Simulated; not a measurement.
# LiPt, PBEsol: a self-consistent calculation at fixed positions

Program: an electronic-structure code (development build), plane waves with its own PAW datasets. The cell matches entry 1523302 of the Crystallography Open Database, at 1.018 times its volume per atom.

## Input

Lengths are in Å, energies in eV and positions fractional. Keys for the starting density, mixing and convergence are left out.

```yaml
crystal:
  lattice:
    - [2.74467887, 0.0, 0.0]
    - [-1.37233943, 2.37696434, 0.0]
    - [0.0, 0.0, 4.25183757]
  atoms:
    - { symbol: Li, position: [0.3333, 0.6667, 0.5] }
    - { symbol: Pt, position: [0.0, 0.0, 0.0] }
kpoints:
  mp_grid: { grid: [7, 7, 4], shift: [0.0, 0.0, 0.0] }
magnetization:
  spin_polarized: false
scf:
  occupations: { method: fermi_dirac }
  lower_state_search: "off"
hamiltonian:
  pseudopotentials: { kind: paw }
  xc: pbesol
basis:
  ecutwfc: 420
```

## Result

- Free energy: -12587.9281 eV per cell, -6293.9640 eV per atom (its zero depends on the PAW datasets)
- Energy extrapolated to zero smearing: -12587.9143 eV per cell
- Valence electrons: 21
- k-points at the start of the run: 48
- Spin: not polarised

Electrons near each atom are the smooth valence density's integral over a sphere (radii in Å: Li 1.40, Pt 1.40). The spheres may overlap, only waves up to 11 Å⁻¹ are summed, and the values aren't ionic charges.

| Atom | Electrons |
|---|---|
| Li 1 | 3.07 |
| Pt 2 | 17.04 |

Long-wave Fourier components of the smooth valence density, as its integral over the cell times exp(-iG·r), in electrons:

| h k l | d, Å | Re | Im |
|---|---|---|---|
| 0 0 1 | 4.252 | 11.6 | 0.00 |
| 0 1 0 | 2.377 | 7.49 | 1.44 |
| 1 0 0 | 2.377 | 7.49 | -1.44 |
| 1 -1 0 | 2.377 | 7.48 | 1.44 |
| 0 0 2 | 2.126 | 8.36 | 0.00 |
| 0 1 1 | 2.075 | 7.52 | -1.32 |
| 0 1 -1 | 2.075 | 7.52 | -1.32 |
| 1 0 1 | 2.075 | 7.52 | 1.32 |
| 1 0 -1 | 2.075 | 7.52 | 1.32 |
| 1 -1 1 | 2.075 | 7.52 | -1.32 |
| 1 -1 -1 | 2.075 | 7.52 | -1.32 |
| 0 1 2 | 1.585 | 3.20 | 1.11 |
| 0 1 -2 | 1.585 | 3.20 | 1.11 |
| 1 0 2 | 1.585 | 3.20 | -1.11 |

This state isn't known to be the ground state.
